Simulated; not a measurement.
# B6Si, a composed functional: a self-consistent calculation at fixed positions

Program: an electronic-structure code (development build), plane waves with its own PAW datasets. The cell is strained, with displaced atoms. It was generated, and needn't be a real material.

## Input

Lengths are in Å, energies in eV and positions fractional. Keys for the starting density, mixing and convergence are left out.

```yaml
crystal:
  lattice:
    - [4.098069, -0.037117, -0.033491]
    - [-0.037117, 3.864952, 0.00965]
    - [-0.033491, 0.00965, 4.012006]
  atoms:
    - { symbol: B, position: [0.226619, 0.521919, 0.46673] }
    - { symbol: B, position: [0.493392, 0.162035, 0.484948] }
    - { symbol: B, position: [0.819415, 0.533852, 0.531187] }
    - { symbol: B, position: [0.52444, 0.761574, 0.510439] }
    - { symbol: B, position: [0.495459, 0.516254, 0.260734] }
    - { symbol: B, position: [0.529473, 0.468637, 0.792299] }
    - { symbol: Si, position: [0.011748, 0.009257, 0.973435] }
kpoints:
  mp_grid: { grid: [3, 3, 3], shift: [0, 0, 0] }
magnetization:
  spin_polarized: false
scf:
  occupations: { method: cold, width: 0.0125 }
hamiltonian:
  pseudopotentials: { kind: paw }
  xc: { preset: r2scan0, exx: 0.311 }
basis:
  ecutwfc: 500
```

## Result

The hybrid ran on the mesh above. Its free energy and density were then corrected to a 5×5×5 mesh, by adding the change that an r2SCAN run showed between the two meshes.

- Free energy: -1569.7811 eV per cell, -224.2544 eV per atom (its zero depends on the PAW datasets)
- Valence electrons: 22
- k-points at the start of the run: 14
- Spin: not polarised

Electrons near each atom are the smooth valence density's integral over a sphere (radii in Å: B 1.15, Si 1.40). The spheres may overlap, only waves up to 11 Å⁻¹ are summed, and the values aren't ionic charges.

| Atom | Electrons |
|---|---|
| B 1 | 4.09 |
| B 2 | 3.65 |
| B 3 | 3.81 |
| B 4 | 4.78 |
| B 5 | 4.41 |
| B 6 | 3.66 |
| Si 7 | 2.50 |

Long-wave Fourier components of the smooth valence density, as its integral over the cell times exp(-iG·r), in electrons:

| h k l | d, Å | Re | Im |
|---|---|---|---|
| 1 0 0 | 4.097 | -5.28 | 0.24 |
| 0 0 1 | 4.012 | -5.84 | 0.08 |
| 0 1 0 | 3.864 | -4.91 | 0.78 |
| 1 0 -1 | 2.890 | 3.33 | -0.39 |
| 1 0 1 | 2.843 | 1.73 | 0.29 |
| 1 -1 0 | 2.838 | 2.10 | -0.03 |
| 0 1 1 | 2.790 | 2.34 | -0.68 |
| 1 1 0 | 2.785 | 1.50 | -0.17 |
| 0 1 -1 | 2.777 | 1.97 | -1.08 |
| 1 -1 -1 | 2.333 | 0.49 | -0.29 |
| 1 -1 1 | 2.301 | 1.82 | -0.46 |
| 1 1 -1 | 2.296 | 1.18 | 0.18 |
| 1 1 1 | 2.280 | 1.96 | -0.11 |
| 2 0 0 | 2.049 | 1.57 | -0.01 |

This state isn't known to be the ground state.
